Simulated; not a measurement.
# In8CoTb2, PBE: a self-consistent calculation at fixed positions

Program: an electronic-structure code (development build), plane waves with its own PAW datasets. The cell is a known structure type with other elements put in, at an estimated volume. It was generated, and needn't be a real material.

## Input

Lengths are in Å, energies in eV and positions fractional. Keys for the starting density, mixing and convergence are left out.

```yaml
crystal:
  lattice:
    - [4.649024, 0.0, 0.0]
    - [0.0, 4.649024, 0.0]
    - [0.0, 0.0, 12.274826]
  atoms:
    - { symbol: In, position: [0.0, 0.5, 0.5] }
    - { symbol: In, position: [0.5, 0.0, 0.5] }
    - { symbol: In, position: [0.5, 0.5, 0.2962] }
    - { symbol: In, position: [0.5, 0.5, 0.7038] }
    - { symbol: Co, position: [0.0, 0.0, 0.0] }
    - { symbol: Tb, position: [0.0, 0.0, 0.3105] }
    - { symbol: Tb, position: [0.0, 0.0, 0.6895] }
    - { symbol: In, position: [0.0, 0.5, 0.1199] }
    - { symbol: In, position: [0.5, 0.0, 0.1199] }
    - { symbol: In, position: [0.0, 0.5, 0.8801] }
    - { symbol: In, position: [0.5, 0.0, 0.8801] }
kpoints:
  mp_grid: { grid: [4, 4, 2], shift: [0.0, 0.0, 0.5] }
magnetization:
  spin_polarized: false
scf:
  occupations: { method: fermi_dirac, width: 0.0205 }
  lower_state_search: "off"
hamiltonian:
  pseudopotentials: { kind: paw }
  xc: pbe
basis:
  ecutwfc: 420
```

## Result

- Free energy: -69788.9275 eV per cell, -6344.4480 eV per atom (its zero depends on the PAW datasets)
- Energy extrapolated to zero smearing: -69788.8553 eV per cell
- Valence electrons: 159
- k-points at the start of the run: 6
- Spin: not polarised

Electrons near each atom are the smooth valence density's integral over a sphere (radii in Å: In 1.40, Co 1.39, Tb 1.40). The spheres may overlap, only waves up to 11 Å⁻¹ are summed, and the values aren't ionic charges.

| Atom | Electrons |
|---|---|
| In 1 | 11.43 |
| In 2 | 11.43 |
| In 3 | 11.49 |
| In 4 | 11.49 |
| Co 5 | 16.53 |
| Tb 6 | 16.89 |
| Tb 7 | 16.89 |
| In 8 | 11.49 |
| In 9 | 11.49 |
| In 10 | 11.49 |
| In 11 | 11.49 |

Long-wave Fourier components of the smooth valence density, as its integral over the cell times exp(-iG·r), in electrons:

| h k l | d, Å | Re | Im |
|---|---|---|---|
| 0 0 1 | 12.275 | 7.39 | 0.00 |
| 0 0 2 | 6.137 | -1.64 | 0.00 |
| 0 1 0 | 4.649 | 24.8 | 0.00 |
| 1 0 0 | 4.649 | 24.8 | 0.00 |
| 0 1 1 | 4.348 | 9.47 | 0.00 |
| 0 1 -1 | 4.348 | 9.47 | 0.00 |
| 1 0 1 | 4.348 | 9.47 | 0.00 |
| 1 0 -1 | 4.348 | 9.47 | 0.00 |
| 0 0 3 | 4.092 | 11.7 | 0.00 |
| 0 1 2 | 3.706 | 9.40 | 0.00 |
| 0 1 -2 | 3.706 | 9.40 | 0.00 |
| 1 0 2 | 3.706 | 9.40 | 0.00 |
| 1 0 -2 | 3.706 | 9.40 | 0.00 |
| 1 1 0 | 3.287 | 5.32 | 0.00 |

A later search on this cell and these settings reached a state 9.3 meV per atom lower, so the state above isn't the ground state.
